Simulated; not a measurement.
# EuIn2Tl2, r2SCAN: a self-consistent calculation at fixed positions

Program: an electronic-structure code (development build), plane waves with its own PAW datasets. The cell is a known structure type with other elements put in, at an estimated volume. It was generated, and needn't be a real material.

## Input

Lengths are in Å, energies in eV and positions fractional. Keys for the starting density, mixing and convergence are left out.

```yaml
crystal:
  lattice:
    - [2.21119161, 3.8298959, 0.0]
    - [-2.21119161, 3.8298959, 0.0]
    - [0.0, -2.55326427, 9.23698545]
  atoms:
    - { symbol: Eu, position: [0.5, 0.5, 0.5] }
    - { symbol: In, position: [0.70939, 0.70939, 0.12817] }
    - { symbol: In, position: [0.29061, 0.29061, 0.87183] }
    - { symbol: Tl, position: [0.09377, 0.09377, 0.28131] }
    - { symbol: Tl, position: [0.90623, 0.90623, 0.71869] }
kpoints:
  mp_grid: { grid: [5, 5, 2], shift: [0.5, 0.5, 0.5] }
magnetization:
  spin_polarized: false
scf:
  occupations: { method: gaussian, width: 0.0318 }
  lower_state_search: standard
hamiltonian:
  pseudopotentials: { kind: paw }
  xc: r2scan
basis:
  ecutwfc: 500
```

## Result

- Free energy: -42913.3081 eV per cell, -8582.6616 eV per atom (its zero depends on the PAW datasets)
- Energy extrapolated to zero smearing: -42913.3061 eV per cell
- Valence electrons: 69
- k-points at the start of the run: 25 (the crystal's symmetry wasn't imposed)
- Spin: not polarised

Electrons near each atom are the smooth valence density's integral over a sphere (radii in Å: Eu 1.40, In 1.40, Tl 1.40). The spheres may overlap, only waves up to 11 Å⁻¹ are summed, and the values aren't ionic charges.

| Atom | Electrons |
|---|---|
| Eu 1 | 14.66 |
| In 2 | 11.37 |
| In 3 | 11.37 |
| Tl 4 | 11.42 |
| Tl 5 | 11.42 |

Long-wave Fourier components of the smooth valence density, as its integral over the cell times exp(-iG·r), in electrons:

| h k l | d, Å | Re | Im |
|---|---|---|---|
| 0 0 1 | 9.237 | -3.58 | 0.00 |
| 0 0 2 | 4.619 | -5.94 | 0.00 |
| 1 0 0 | 3.794 | -1.71 | 0.00 |
| 0 1 0 | 3.794 | -1.70 | 0.00 |
| 1 1 -1 | 3.794 | -1.65 | 0.00 |
| 1 0 -1 | 3.692 | 2.20 | 0.00 |
| 0 1 -1 | 3.692 | 2.20 | 0.00 |
| 1 1 0 | 3.692 | 2.19 | 0.00 |
| 1 0 1 | 3.352 | 8.17 | 0.00 |
| 0 1 1 | 3.352 | 8.15 | 0.00 |
| 1 1 -2 | 3.352 | 8.12 | 0.00 |
| 1 0 -2 | 3.151 | -39.2 | 0.00 |
| 0 1 -2 | 3.151 | -39.2 | 0.00 |
| 1 1 1 | 3.151 | -39.2 | 0.00 |

This state isn't known to be the ground state.
